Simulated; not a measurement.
# Te4Au2Cl2Mg, PBE: a self-consistent calculation at fixed positions

Program: an electronic-structure code (development build), plane waves with its own PAW datasets. The cell is a crystal's, with a point defect. It was generated, and needn't be a real material.

## Input

Lengths are in Å, energies in eV and positions fractional. Keys for the starting density, mixing and convergence are left out.

```yaml
crystal:
  lattice:
    - [4.185563, 0.013134, 0.006251]
    - [2.073395, -5.950975, -0.001617]
    - [-0.013643, -0.007012, -8.734128]
  atoms:
    - { symbol: Te, position: [0.578381, 0.767198, 0.938185] }
    - { symbol: Te, position: [0.479323, 0.166642, 0.46115] }
    - { symbol: Te, position: [0.398365, 0.228979, 0.003194] }
    - { symbol: Te, position: [0.693211, 0.743119, 0.575938] }
    - { symbol: Au, position: [0.118787, 0.822163, 0.748896] }
    - { symbol: Au, position: [0.975383, 0.148294, 0.240288] }
    - { symbol: Cl, position: [0.823359, 0.339701, 0.733553] }
    - { symbol: Cl, position: [0.200778, 0.670792, 0.255019] }
    - { symbol: Mg, position: [0.451582, 0.13087, 0.736526] }
kpoints:
  mp_grid: { grid: [5, 3, 2], shift: [0.0, 0.5, 0.0] }
magnetization:
  spin_polarized: false
scf:
  occupations: { method: fermi_dirac }
  lower_state_search: "off"
hamiltonian:
  pseudopotentials: { kind: paw }
  xc: pbe
basis:
  ecutwfc: 420
```

## Result

- Free energy: -58300.5263 eV per cell, -6477.8363 eV per atom (its zero depends on the PAW datasets)
- Energy extrapolated to zero smearing: -58300.4812 eV per cell
- Valence electrons: 126
- k-points at the start of the run: 16
- Spin: not polarised

Electrons near each atom are the smooth valence density's integral over a sphere (radii in Å: Te 1.40, Au 1.40, Cl 1.28, Mg 1.40). The spheres may overlap, only waves up to 11 Å⁻¹ are summed, and the values aren't ionic charges.

| Atom | Electrons |
|---|---|
| Te 1 | 14.16 |
| Te 2 | 14.20 |
| Te 3 | 14.16 |
| Te 4 | 14.23 |
| Au 5 | 18.16 |
| Au 6 | 17.69 |
| Cl 7 | 6.33 |
| Cl 8 | 6.11 |
| Mg 9 | 9.73 |

Long-wave Fourier components of the smooth valence density, as its integral over the cell times exp(-iG·r), in electrons:

| h k l | d, Å | Re | Im |
|---|---|---|---|
| 0 0 1 | 8.734 | 0.30 | 17.7 |
| 0 1 0 | 5.957 | 26.8 | -2.89 |
| 0 1 1 | 4.925 | -26.9 | 0.24 |
| 0 1 -1 | 4.918 | 22.2 | -3.35 |
| 0 0 2 | 4.367 | -9.66 | -0.29 |
| 1 0 0 | 3.957 | -14.1 | -2.34 |
| 1 1 0 | 3.941 | -9.66 | 1.92 |
| 1 0 -1 | 3.609 | -1.02 | 3.56 |
| 1 0 1 | 3.600 | -4.10 | -21.9 |
| 1 1 -1 | 3.595 | 6.52 | 3.93 |
| 1 1 1 | 3.589 | -1.05 | -15.3 |
| 0 1 2 | 3.525 | -5.69 | 0.80 |
| 0 1 -2 | 3.519 | -9.84 | -3.27 |
| 0 2 0 | 2.979 | -46.6 | -18.2 |

This state isn't known to be the ground state.
